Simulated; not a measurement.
# Al2K2O4, PBE: a self-consistent calculation at fixed positions

Program: an electronic-structure code (development build), plane waves with its own PAW datasets. The cell is a slab in vacuum. It was generated, and needn't be a real material.

## Input

Lengths are in Å, energies in eV and positions fractional. Keys for the starting density, mixing and convergence are left out.

```yaml
crystal:
  lattice:
    - [5.755784, 0.0, 0.0]
    - [0.040165, 5.573654, 0.0]
    - [0.0, 0.0, 14.088572]
  atoms:
    - { symbol: Al, position: [0.143841, 0.95358, 0.10501] }
    - { symbol: Al, position: [0.089348, 0.427551, 0.254296] }
    - { symbol: K, position: [0.589871, 0.946059, 0.259856] }
    - { symbol: K, position: [0.651401, 0.415206, 0.11185] }
    - { symbol: O, position: [0.93603, 0.950525, 0.026553] }
    - { symbol: O, position: [0.135052, 0.697992, 0.179105] }
    - { symbol: O, position: [0.130603, 0.165595, 0.183652] }
    - { symbol: O, position: [0.422243, 0.949201, 0.043772] }
kpoints:
  mp_grid: { grid: [3, 3, 1], shift: [0.0, 0.0, 0.0] }
magnetization:
  spin_polarized: false
scf:
  occupations: { method: fermi_dirac }
  lower_state_search: "off"
hamiltonian:
  pseudopotentials: { kind: paw }
  xc: pbe
basis:
  ecutwfc: 420
```

## Result

- Free energy: -6419.9155 eV per cell, -802.4894 eV per atom (its zero depends on the PAW datasets)
- Energy extrapolated to zero smearing: -6419.7720 eV per cell
- Valence electrons: 48
- k-points at the start of the run: 5
- Spin: not polarised

Electrons near each atom are the smooth valence density's integral over a sphere (radii in Å: Al 1.40, K 1.40, O 0.95). The spheres may overlap, only waves up to 11 Å⁻¹ are summed, and the values aren't ionic charges.

| Atom | Electrons |
|---|---|
| Al 1 | 5.28 |
| Al 2 | 2.67 |
| K 3 | 7.78 |
| K 4 | 7.79 |
| O 5 | 5.54 |
| O 6 | 5.69 |
| O 7 | 5.82 |
| O 8 | 5.44 |

Long-wave Fourier components of the smooth valence density, as its integral over the cell times exp(-iG·r), in electrons:

| h k l | d, Å | Re | Im |
|---|---|---|---|
| 0 0 1 | 14.089 | 25.0 | -31.8 |
| 0 0 2 | 7.044 | -5.04 | -22.3 |
| 1 0 0 | 5.756 | 0.35 | -1.51 |
| 0 1 0 | 5.574 | 12.6 | 2.51 |
| 1 0 1 | 5.328 | -0.80 | -0.61 |
| 1 0 -1 | 5.328 | 3.59 | -0.70 |
| 0 1 1 | 5.183 | 7.89 | -4.10 |
| 0 1 -1 | 5.183 | 6.45 | 6.73 |
| 0 0 3 | 4.696 | -4.71 | -2.53 |
| 1 0 2 | 4.457 | -3.09 | 0.82 |
| 1 0 -2 | 4.457 | 2.62 | 5.15 |
| 0 1 2 | 4.371 | 1.66 | 0.87 |
| 0 1 -2 | 4.371 | 4.05 | 0.84 |
| 1 1 0 | 4.019 | 0.82 | -2.46 |

This state isn't known to be the ground state.
